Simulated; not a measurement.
# B3BiO6, PBE: a self-consistent calculation at fixed positions

Program: an electronic-structure code (development build), plane waves with its own PAW datasets. The cell matches entry 2018871 of the Crystallography Open Database, at 0.970 times its volume per atom.

## Input

Lengths are in Å, energies in eV and positions fractional. Keys for the starting density, mixing and convergence are left out.

```yaml
crystal:
  lattice:
    - [3.522327, 2.47147, 0.0]
    - [3.522327, -2.47147, 0.0]
    - [1.734751, 0.0, -6.204809]
  atoms:
    - { symbol: B, position: [0.709, 0.291, 0.5] }
    - { symbol: B, position: [0.308, 0.196, 0.306] }
    - { symbol: B, position: [0.804, 0.692, 0.694] }
    - { symbol: Bi, position: [0.0, 0.0, 0.0] }
    - { symbol: O, position: [0.395, 0.313, 0.451] }
    - { symbol: O, position: [0.687, 0.605, 0.549] }
    - { symbol: O, position: [0.498, 0.086, 0.124] }
    - { symbol: O, position: [0.914, 0.502, 0.876] }
    - { symbol: O, position: [0.793, 0.023, 0.684] }
    - { symbol: O, position: [0.977, 0.207, 0.316] }
kpoints:
  mp_grid: { grid: [5, 5, 3], shift: [0.5, 0.5, 0.5] }
magnetization:
  spin_polarized: false
scf:
  occupations: { method: fermi_dirac }
  lower_state_search: "off"
hamiltonian:
  pseudopotentials: { kind: paw }
  xc: pbe
basis:
  ecutwfc: 420
```

## Result

- Free energy: -16275.1654 eV per cell, -1627.5165 eV per atom (its zero depends on the PAW datasets)
- Energy extrapolated to zero smearing: -16275.1654 eV per cell
- Valence electrons: 60
- k-points at the start of the run: 24
- Spin: not polarised

Electrons near each atom are the smooth valence density's integral over a sphere (radii in Å: B 1.15, Bi 1.40, O 0.95). The spheres may overlap, only waves up to 11 Å⁻¹ are summed, and the values aren't ionic charges.

| Atom | Electrons |
|---|---|
| B 1 | 5.35 |
| B 2 | 5.58 |
| B 3 | 5.58 |
| Bi 4 | 12.82 |
| O 5 | 6.07 |
| O 6 | 6.07 |
| O 7 | 5.93 |
| O 8 | 5.93 |
| O 9 | 6.01 |
| O 10 | 6.01 |

Long-wave Fourier components of the smooth valence density, as its integral over the cell times exp(-iG·r), in electrons:

| h k l | d, Å | Re | Im |
|---|---|---|---|
| 0 0 1 | 6.205 | 1.17 | 0.00 |
| 1 0 0 | 3.995 | 9.09 | 11.5 |
| 0 1 0 | 3.995 | 9.09 | -11.5 |
| 1 0 1 | 3.631 | 1.69 | 1.45 |
| 0 1 1 | 3.631 | 1.69 | -1.45 |
| 1 1 0 | 3.392 | 0.33 | 0.00 |
| 1 1 1 | 3.385 | 1.49 | 0.00 |
| 0 1 -1 | 3.140 | 20.4 | 7.44 |
| 1 0 -1 | 3.140 | 20.4 | -7.44 |
| 0 0 2 | 3.102 | 8.93 | 0.00 |
| 1 1 -1 | 2.687 | 3.85 | 0.00 |
| 1 1 2 | 2.676 | 10.2 | 0.00 |
| 0 1 2 | 2.663 | 4.30 | -7.31 |
| 1 0 2 | 2.663 | 4.30 | 7.31 |

This state isn't known to be the ground state.
